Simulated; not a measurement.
# HoAg3B2, r2SCAN +U: a self-consistent calculation at fixed positions

Program: an electronic-structure code (development build), plane waves with its own PAW datasets. The cell is a known structure type with other elements put in, at an estimated volume. It was generated, and needn't be a real material.

## Input

Lengths are in Å, energies in eV and positions fractional. Keys for the starting density, mixing and convergence are left out.

```yaml
crystal:
  lattice:
    - [5.573261, 0.0, 0.0]
    - [-2.78663, 4.82659, 0.0]
    - [0.0, 0.0, 3.357506]
  atoms:
    - { symbol: Ho, position: [0.0, 0.0, 0.0] }
    - { symbol: Ag, position: [0.5, 0.0, 0.5] }
    - { symbol: Ag, position: [0.5, 0.5, 0.5] }
    - { symbol: Ag, position: [0.0, 0.5, 0.5] }
    - { symbol: B, position: [0.3333, 0.6667, 0.0] }
    - { symbol: B, position: [0.6666, 0.3333, 0.0] }
kpoints:
  mp_grid: { grid: [4, 4, 5], shift: [0.0, 0.0, 0.5] }
magnetization:
  spin_polarized: false
scf:
  occupations: { method: fermi_dirac, width: 0.0154 }
hamiltonian:
  pseudopotentials: { kind: paw }
  xc: r2scan
  hubbard:
    projectors: all-electron-ortho-atomic
    sites: [{ species: Ho, l: f, u_eff: 6.28 }]
basis:
  ecutwfc: 500
```

## Result

- Free energy: -34448.2881 eV per cell, -5741.3814 eV per atom (its zero depends on the PAW datasets)
- Energy extrapolated to zero smearing: -34448.2838 eV per cell
- Valence electrons: 84
- k-points at the start of the run: 42 (the crystal's symmetry wasn't imposed)
- Spin: not polarised

Electrons near each atom are the smooth valence density's integral over a sphere (radii in Å: Ho 1.40, Ag 1.40, B 1.15). The spheres may overlap, only waves up to 11 Å⁻¹ are summed, and the values aren't ionic charges.

| Atom | Electrons |
|---|---|
| Ho 1 | 18.77 |
| Ag 2 | 18.41 |
| Ag 3 | 18.42 |
| Ag 4 | 18.42 |
| B 5 | 2.62 |
| B 6 | 2.62 |

Eigenvalues of the Hubbard occupation matrices (for one spin):

- Ho 1 4f: 0.00 0.14 1.00 1.00 1.00 1.00 1.00

Long-wave Fourier components of the smooth valence density, as its integral over the cell times exp(-iG·r), in electrons:

| h k l | d, Å | Re | Im |
|---|---|---|---|
| 0 1 0 | 4.827 | -1.10 | 0.00 |
| 1 0 0 | 4.827 | -1.10 | 0.00 |
| 1 -1 0 | 4.827 | -1.10 | 0.00 |
| 0 0 1 | 3.357 | -23.2 | 0.00 |
| 1 1 0 | 2.787 | 3.03 | 0.00 |
| 1 -2 0 | 2.787 | 3.04 | 0.00 |
| 2 -1 0 | 2.787 | 3.04 | 0.00 |
| 0 1 1 | 2.756 | 23.3 | 0.00 |
| 0 1 -1 | 2.756 | 23.3 | 0.00 |
| 1 0 1 | 2.756 | 23.3 | 0.00 |
| 1 0 -1 | 2.756 | 23.3 | 0.00 |
| 1 -1 1 | 2.756 | 23.3 | 0.00 |
| 1 -1 -1 | 2.756 | 23.3 | 0.00 |
| 0 2 0 | 2.413 | 41.7 | 0.00 |

This state isn't known to be the ground state.
